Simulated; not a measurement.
# Pr4Si4Mn4, a composed functional: a self-consistent calculation at fixed positions

Program: an electronic-structure code (development build), plane waves with its own PAW datasets. The cell is a known structure type with other elements put in, at an estimated volume. It was generated, and needn't be a real material.

## Input

Lengths are in Å, energies in eV and positions fractional. Keys for the starting density, mixing and convergence are left out.

```yaml
crystal:
  lattice:
    - [7.07944364, 0.0, 0.0]
    - [0.0, 4.11272091, 0.0]
    - [0.0, 0.0, 8.13720822]
  atoms:
    - { symbol: Pr, position: [0.02488, 0.25, 0.67835] }
    - { symbol: Pr, position: [0.47512, 0.75, 0.17835] }
    - { symbol: Pr, position: [0.52488, 0.25, 0.82165] }
    - { symbol: Pr, position: [0.97512, 0.75, 0.32165] }
    - { symbol: Si, position: [0.2742, 0.25, 0.3765] }
    - { symbol: Si, position: [0.2258, 0.75, 0.8765] }
    - { symbol: Si, position: [0.7742, 0.25, 0.1235] }
    - { symbol: Si, position: [0.7258, 0.75, 0.6235] }
    - { symbol: Mn, position: [0.1378, 0.25, 0.0572] }
    - { symbol: Mn, position: [0.3622, 0.75, 0.5572] }
    - { symbol: Mn, position: [0.6378, 0.25, 0.4428] }
    - { symbol: Mn, position: [0.8622, 0.75, 0.9428] }
kpoints:
  mp_grid: { grid: [3, 5, 3], shift: [0.0, 0.5, 0.0] }
magnetization:
  spin_polarized: false
scf:
  occupations: { method: fermi_dirac, width: 0.0115 }
  lower_state_search: "off"
hamiltonian:
  pseudopotentials: { kind: paw }
  xc: { exchange: pbe, correlation: lyp }
basis:
  ecutwfc: 420
```

## Result

- Free energy: -45856.5873 eV per cell, -3821.3823 eV per atom (its zero depends on the PAW datasets)
- Energy extrapolated to zero smearing: -45856.5742 eV per cell
- Valence electrons: 128
- k-points at the start of the run: 12
- Spin: not polarised

Electrons near each atom are the smooth valence density's integral over a sphere (radii in Å: Pr 1.40, Si 1.40, Mn 1.40). The spheres may overlap, only waves up to 11 Å⁻¹ are summed, and the values aren't ionic charges.

| Atom | Electrons |
|---|---|
| Pr 1 | 10.50 |
| Pr 2 | 10.50 |
| Pr 3 | 10.50 |
| Pr 4 | 10.50 |
| Si 5 | 3.45 |
| Si 6 | 3.45 |
| Si 7 | 3.45 |
| Si 8 | 3.45 |
| Mn 9 | 14.36 |
| Mn 10 | 14.36 |
| Mn 11 | 14.36 |
| Mn 12 | 14.36 |

Long-wave Fourier components of the smooth valence density, as the integral over the cell of the density times exp(-iG·r), in electrons:

| h k l | d, Å | Re | Im |
|---|---|---|---|
| 1 0 1 | 5.341 | 16.7 | 0.00 |
| 1 0 -1 | 5.341 | 16.7 | 0.00 |
| 0 0 2 | 4.069 | 17.0 | 0.00 |
| 0 1 1 | 3.671 | 4.42 | 0.00 |
| 0 1 -1 | 3.671 | -4.42 | 0.00 |
| 2 0 0 | 3.540 | 12.5 | 0.00 |
| 1 0 2 | 3.527 | -19.7 | 0.00 |
| 1 0 -2 | 3.527 | 19.7 | 0.00 |
| 1 1 1 | 3.259 | -25.7 | 0.00 |
| 1 1 -1 | 3.259 | -25.7 | 0.00 |
| 1 -1 1 | 3.259 | 25.7 | 0.00 |
| 1 -1 -1 | 3.259 | 25.7 | 0.00 |
| 2 0 1 | 3.246 | -7.06 | 0.00 |
| 2 0 -1 | 3.246 | 7.06 | 0.00 |

This state isn't known to be the ground state. Spin polarisation was switched off, and a magnetic state may lie much lower.
